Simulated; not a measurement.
# HSiCrCa, PBE: a self-consistent calculation at fixed positions

Program: an electronic-structure code (development build), plane waves with its own PAW datasets. The cell is a known structure type with other elements put in, at an estimated volume. It was generated, and needn't be a real material.

## Input

Lengths are in Å, energies in eV and positions fractional. Keys for the starting density, mixing and convergence are left out.

```yaml
crystal:
  lattice:
    - [3.98160525, 0.0, 0.0]
    - [-1.99080263, 3.44817457, 0.0]
    - [0.0, 0.0, 4.6353276]
  atoms:
    - { symbol: H, position: [0.6667, 0.3333, 0.925] }
    - { symbol: Si, position: [0.3333, 0.6667, 0.4337] }
    - { symbol: Cr, position: [0.6667, 0.3333, 0.5568] }
    - { symbol: Ca, position: [0.0, 0.0, 0.0] }
kpoints:
  mp_grid: { grid: [5, 5, 4], shift: [0.0, 0.0, 0.0] }
magnetization:
  spin_polarized: false
scf:
  occupations: { method: cold, width: 0.0188 }
  lower_state_search: "off"
hamiltonian:
  pseudopotentials: { kind: paw }
  xc: pbe
basis:
  ecutwfc: 420
```

## Result

- Free energy: -5845.9817 eV per cell, -1461.4954 eV per atom (its zero depends on the PAW datasets)
- Energy extrapolated to zero smearing: -5845.9816 eV per cell
- Valence electrons: 29
- k-points at the start of the run: 33
- Spin: not polarised

Electrons near each atom are the smooth valence density's integral over a sphere (radii in Å: H 0.66, Si 1.40, Cr 1.40, Ca 1.40). The spheres may overlap, only waves up to 11 Å⁻¹ are summed, and the values aren't ionic charges.

| Atom | Electrons |
|---|---|
| H 1 | 0.69 |
| Si 2 | 3.52 |
| Cr 3 | 13.55 |
| Ca 4 | 8.51 |

Long-wave Fourier components of the smooth valence density, as its integral over the cell times exp(-iG·r), in electrons:

| h k l | d, Å | Re | Im |
|---|---|---|---|
| 0 0 1 | 4.635 | -4.91 | 3.48 |
| 1 0 0 | 3.448 | 0.00 | 8.19 |
| 0 1 0 | 3.448 | 0.00 | -8.19 |
| 1 -1 0 | 3.448 | 0.00 | -8.19 |
| 1 0 1 | 2.767 | 6.22 | -7.53 |
| 1 0 -1 | 2.767 | 12.7 | -4.41 |
| 0 1 1 | 2.767 | 12.7 | 4.41 |
| 0 1 -1 | 2.767 | 6.22 | 7.53 |
| 1 -1 1 | 2.767 | 12.7 | 4.41 |
| 1 -1 -1 | 2.767 | 6.22 | 7.53 |
| 0 0 2 | 2.318 | 10.7 | -4.16 |
| 1 1 0 | 1.991 | 10.6 | 0.00 |
| 2 -1 0 | 1.991 | 10.6 | 0.00 |
| 1 -2 0 | 1.991 | 10.6 | 0.00 |

This state isn't known to be the ground state.
